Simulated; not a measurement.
# Ce2P2, LDA with spin-orbit coupling: a self-consistent calculation at fixed positions

Program: an electronic-structure code (development build), plane waves with its own PAW datasets. The cell is strained, with displaced atoms. It was generated, and needn't be a real material.

## Input

Lengths are in Å, energies in eV and positions fractional. Keys for the starting density, mixing and convergence are left out.

```yaml
crystal:
  lattice:
    - [-2.852637, 5.783302, 2.912214]
    - [2.942354, 0.020907, 2.960116]
    - [2.94005, 2.923752, 0.023212]
  atoms:
    - { symbol: Ce, position: [0.009315, 0.997874, 0.990145] }
    - { symbol: Ce, position: [0.497046, 0.506358, 0.003611] }
    - { symbol: P, position: [0.254229, 0.74713, 0.495309] }
    - { symbol: P, position: [0.746577, 0.266462, 0.478853] }
kpoints:
  mp_grid: { grid: [3, 5, 5], shift: [0.0, 0.5, 0.5] }
magnetization:
  noncollinear: true
  spin_orbit: true
scf:
  occupations: { method: fermi_dirac, width: 0.1475 }
hamiltonian:
  pseudopotentials: { kind: paw_fr }
  xc: lda
basis:
  ecutwfc: 420
```

## Result

- Free energy: -14264.5295 eV per cell, -3566.1324 eV per atom (its zero depends on the PAW datasets)
- Energy extrapolated to zero smearing: -14264.2017 eV per cell
- Valence electrons: 34
- k-points at the start of the run: 38
- Spin: spinor wavefunctions, with every site's spin moment under 0.01 μB

Electrons near each atom are the smooth valence density's integral over a sphere (radii in Å: Ce 1.40, P 1.39). The spheres may overlap, only waves up to 11 Å⁻¹ are summed, and the values aren't ionic charges.

| Atom | Electrons |
|---|---|
| Ce 1 | 9.31 |
| Ce 2 | 9.33 |
| P 3 | 4.60 |
| P 4 | 4.53 |

Long-wave Fourier components of the smooth valence density, as the integral over the cell of the density times exp(-iG·r), in electrons:

| h k l | d, Å | Re | Im |
|---|---|---|---|
| 1 0 0 | 6.672 | -0.22 | -0.74 |
| 0 1 1 | 3.550 | 0.04 | 0.81 |
| 0 1 0 | 3.547 | -0.32 | 0.33 |
| 1 0 1 | 3.515 | 0.38 | 0.08 |
| 1 1 1 | 3.405 | 6.36 | -0.33 |
| 1 -1 0 | 3.372 | 6.30 | -0.26 |
| 0 0 1 | 3.369 | 6.30 | -0.17 |
| 2 0 0 | 3.336 | 6.19 | -0.41 |
| 1 1 0 | 2.936 | 12.2 | -0.45 |
| 1 -1 -1 | 2.918 | 12.0 | -0.37 |
| 2 0 1 | 2.902 | 11.9 | 0.09 |
| 2 1 1 | 2.691 | 0.11 | -0.04 |
| 1 0 -1 | 2.671 | -0.10 | -0.58 |
| 2 -1 0 | 2.660 | 0.28 | -0.74 |

This state isn't known to be the ground state. An open f shell has many self-consistent states, and a run often ends in a higher one.
